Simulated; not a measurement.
# Sn3NiSr, a composed functional: a self-consistent calculation at fixed positions

Program: an electronic-structure code (development build), plane waves with its own PAW datasets. The cell matches entry 1523462 of the Crystallography Open Database, at 0.990 times its volume per atom.

## Input

Lengths are in Å, energies in eV and positions fractional. Keys for the starting density, mixing and convergence are left out.

```yaml
crystal:
  lattice:
    - [0.0, 4.724698, 0.0]
    - [4.724698, 0.0, 0.0]
    - [2.362349, 2.362349, -5.422438]
  atoms:
    - { symbol: Sn, position: [0.75, 0.25, 0.5] }
    - { symbol: Sn, position: [0.25, 0.75, 0.5] }
    - { symbol: Sn, position: [0.429, 0.429, 0.142] }
    - { symbol: Ni, position: [0.659, 0.659, 0.682] }
    - { symbol: Sr, position: [0.0, 0.0, 0.0] }
kpoints:
  mp_grid: { grid: [4, 4, 4], shift: [0.0, 0.0, 0.5] }
magnetization:
  spin_polarized: false
scf:
  occupations: { method: gaussian, width: 0.0211 }
  lower_state_search: "off"
hamiltonian:
  pseudopotentials: { kind: paw }
  xc:
    exchange: { pbe: { weight: 1.0, kappa: 1.054, mu: 0.2207 } }
    correlation: lyp
basis:
  ecutwfc: 420
```

## Result

- Free energy: -27468.6108 eV per cell, -5493.7222 eV per atom (its zero depends on the PAW datasets)
- Energy extrapolated to zero smearing: -27468.6100 eV per cell
- Valence electrons: 70
- k-points at the start of the run: 11
- Spin: not polarised

Electrons near each atom are the smooth valence density's integral over a sphere (radii in Å: Sn 1.40, Ni 1.38, Sr 1.40). The spheres may overlap, only waves up to 11 Å⁻¹ are summed, and the values aren't ionic charges.

| Atom | Electrons |
|---|---|
| Sn 1 | 12.38 |
| Sn 2 | 12.38 |
| Sn 3 | 12.39 |
| Ni 4 | 17.79 |
| Sr 5 | 8.10 |

Long-wave Fourier components of the smooth valence density, as its integral over the cell times exp(-iG·r), in electrons:

| h k l | d, Å | Re | Im |
|---|---|---|---|
| 0 0 1 | 5.422 | -15.2 | 5.94 |
| 0 1 0 | 4.332 | -11.5 | 8.66 |
| 0 1 1 | 4.332 | -11.5 | -8.66 |
| 1 0 0 | 4.332 | -11.5 | 8.66 |
| 1 0 1 | 4.332 | -11.5 | -8.66 |
| 1 1 1 | 3.341 | 10.6 | 0.00 |
| 1 -1 0 | 3.341 | 10.6 | 0.00 |
| 0 1 2 | 2.871 | 15.8 | 5.73 |
| 0 1 -1 | 2.871 | 15.8 | -5.73 |
| 1 0 2 | 2.871 | 15.8 | 5.73 |
| 1 0 -1 | 2.871 | 15.8 | -5.73 |
| 1 1 0 | 2.844 | 19.2 | -6.05 |
| 1 1 2 | 2.844 | 19.2 | 6.05 |
| 1 -1 1 | 2.844 | 19.2 | 6.05 |

This state isn't known to be the ground state.
